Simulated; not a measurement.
# Al2B2O6, PBE: a self-consistent calculation at fixed positions

Program: an electronic-structure code (development build), plane waves with its own PAW datasets. The cell is disordered. It was generated, and needn't be a real material.

## Input

Lengths are in Å, energies in eV and positions fractional. Keys for the starting density, mixing and convergence are left out.

```yaml
crystal:
  lattice:
    - [4.497662, 0.925685, -0.594136]
    - [0.306815, 4.765258, 0.200738]
    - [-0.789616, -0.072456, 4.385319]
  atoms:
    - { symbol: Al, position: [0.192766, 0.425885, 0.075245] }
    - { symbol: Al, position: [0.148681, 0.724283, 0.563504] }
    - { symbol: B, position: [0.633606, 0.330453, 0.881846] }
    - { symbol: B, position: [0.715961, 0.146426, 0.408381] }
    - { symbol: O, position: [0.794213, 0.507217, 0.276832] }
    - { symbol: O, position: [0.427279, 0.781302, 0.250103] }
    - { symbol: O, position: [0.022823, 0.03073, 0.126393] }
    - { symbol: O, position: [0.390377, 0.00489, 0.899449] }
    - { symbol: O, position: [0.774245, 0.8442, 0.838525] }
    - { symbol: O, position: [0.333699, 0.09767, 0.484879] }
kpoints:
  mp_grid: { grid: [4, 4, 4], shift: [0.0, 0.5, 0.0] }
magnetization:
  spin_polarized: false
scf:
  occupations: { method: fermi_dirac }
  lower_state_search: "off"
hamiltonian:
  pseudopotentials: { kind: paw }
  xc: pbe
basis:
  ecutwfc: 420
```

## Result

- Free energy: -4767.3028 eV per cell, -476.7303 eV per atom (its zero depends on the PAW datasets)
- Energy extrapolated to zero smearing: -4767.2213 eV per cell
- Valence electrons: 48
- k-points at the start of the run: 32
- Spin: not polarised

Electrons near each atom are the smooth valence density's integral over a sphere (radii in Å: Al 1.40, B 1.15, O 0.95). The spheres may overlap, only waves up to 11 Å⁻¹ are summed, and the values aren't ionic charges.

| Atom | Electrons |
|---|---|
| Al 1 | 2.22 |
| Al 2 | 2.14 |
| B 3 | 2.32 |
| B 4 | 2.30 |
| O 5 | 5.50 |
| O 6 | 5.45 |
| O 7 | 5.49 |
| O 8 | 5.47 |
| O 9 | 5.40 |
| O 10 | 5.52 |

Long-wave Fourier components of the smooth valence density, as its integral over the cell times exp(-iG·r), in electrons:

| h k l | d, Å | Re | Im |
|---|---|---|---|
| 0 1 0 | 4.597 | 12.0 | 2.91 |
| 1 0 0 | 4.247 | -4.38 | 0.53 |
| 0 0 1 | 4.228 | 4.14 | -6.56 |
| 1 1 0 | 3.657 | -4.86 | -9.64 |
| 1 0 -1 | 3.622 | 2.83 | 4.50 |
| 0 1 1 | 3.277 | 4.05 | 7.31 |
| 1 1 -1 | 3.076 | 12.4 | 6.71 |
| 0 1 -1 | 2.969 | 3.00 | -0.74 |
| 1 -1 0 | 2.765 | 0.42 | -5.94 |
| 1 -1 -1 | 2.660 | 2.59 | 0.68 |
| 1 0 1 | 2.612 | 1.48 | 0.27 |
| 1 1 1 | 2.534 | -6.56 | -5.25 |
| 1 2 0 | 2.302 | -1.49 | -1.21 |
| 0 2 0 | 2.299 | 6.30 | -0.61 |

This state isn't known to be the ground state.
